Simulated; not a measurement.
# Au2Rb2Se2, PBEsol: a self-consistent calculation at fixed positions

Program: an electronic-structure code (development build), plane waves with its own PAW datasets. The cell is strained, with displaced atoms. It was generated, and needn't be a real material.

## Input

Lengths are in Å, energies in eV and positions fractional. Keys for the starting density, mixing and convergence are left out.

```yaml
crystal:
  lattice:
    - [3.343869, 4.238722, -0.018374]
    - [3.426044, -4.305611, 0.057454]
    - [-0.038862, 0.061376, -6.995869]
  atoms:
    - { symbol: Au, position: [0.965604, 0.013061, 0.005992] }
    - { symbol: Au, position: [0.933586, 0.98974, 0.535526] }
    - { symbol: Rb, position: [0.381339, 0.636003, 0.725418] }
    - { symbol: Rb, position: [0.628229, 0.377538, 0.257374] }
    - { symbol: Se, position: [0.72449, 0.177245, 0.721073] }
    - { symbol: Se, position: [0.185841, 0.766622, 0.221976] }
kpoints:
  mp_grid: { grid: [4, 4, 3], shift: [0.0, 0.0, 0.0] }
magnetization:
  spin_polarized: false
scf:
  occupations: { method: gaussian, width: 0.0133 }
  lower_state_search: "off"
hamiltonian:
  pseudopotentials: { kind: paw }
  xc: pbesol
basis:
  ecutwfc: 420
```

## Result

- Free energy: -43298.8855 eV per cell, -7216.4809 eV per atom (its zero depends on the PAW datasets)
- Energy extrapolated to zero smearing: -43298.8855 eV per cell
- Valence electrons: 88
- k-points at the start of the run: 26
- Spin: not polarised

Electrons near each atom are the smooth valence density's integral over a sphere (radii in Å: Au 1.40, Rb 1.40, Se 1.40). The spheres may overlap, only waves up to 11 Å⁻¹ are summed, and the values aren't ionic charges.

| Atom | Electrons |
|---|---|
| Au 1 | 17.74 |
| Au 2 | 18.02 |
| Rb 3 | 7.46 |
| Rb 4 | 7.45 |
| Se 5 | 15.45 |
| Se 6 | 14.92 |

Long-wave Fourier components of the smooth valence density, as the integral over the cell of the density times exp(-iG·r), in electrons:

| h k l | d, Å | Re | Im |
|---|---|---|---|
| 0 0 1 | 6.995 | -1.13 | 3.01 |
| 0 1 0 | 5.356 | 30.7 | 1.53 |
| 1 0 0 | 5.256 | 24.2 | 11.2 |
| 0 1 -1 | 4.293 | -15.3 | -5.67 |
| 1 -1 0 | 4.271 | 3.76 | 6.92 |
| 0 1 1 | 4.213 | 15.9 | 9.14 |
| 1 0 1 | 4.206 | -14.1 | -11.5 |
| 1 0 -1 | 4.197 | 20.9 | -1.87 |
| 1 -1 1 | 3.674 | -19.7 | -1.55 |
| 1 -1 -1 | 3.617 | 21.1 | -4.06 |
| 0 0 2 | 3.497 | -7.06 | -16.2 |
| 1 1 0 | 3.384 | 54.1 | 17.1 |
| 1 1 -1 | 3.060 | 4.79 | -4.59 |
| 1 1 1 | 3.033 | -3.04 | -3.91 |

This state isn't known to be the ground state.
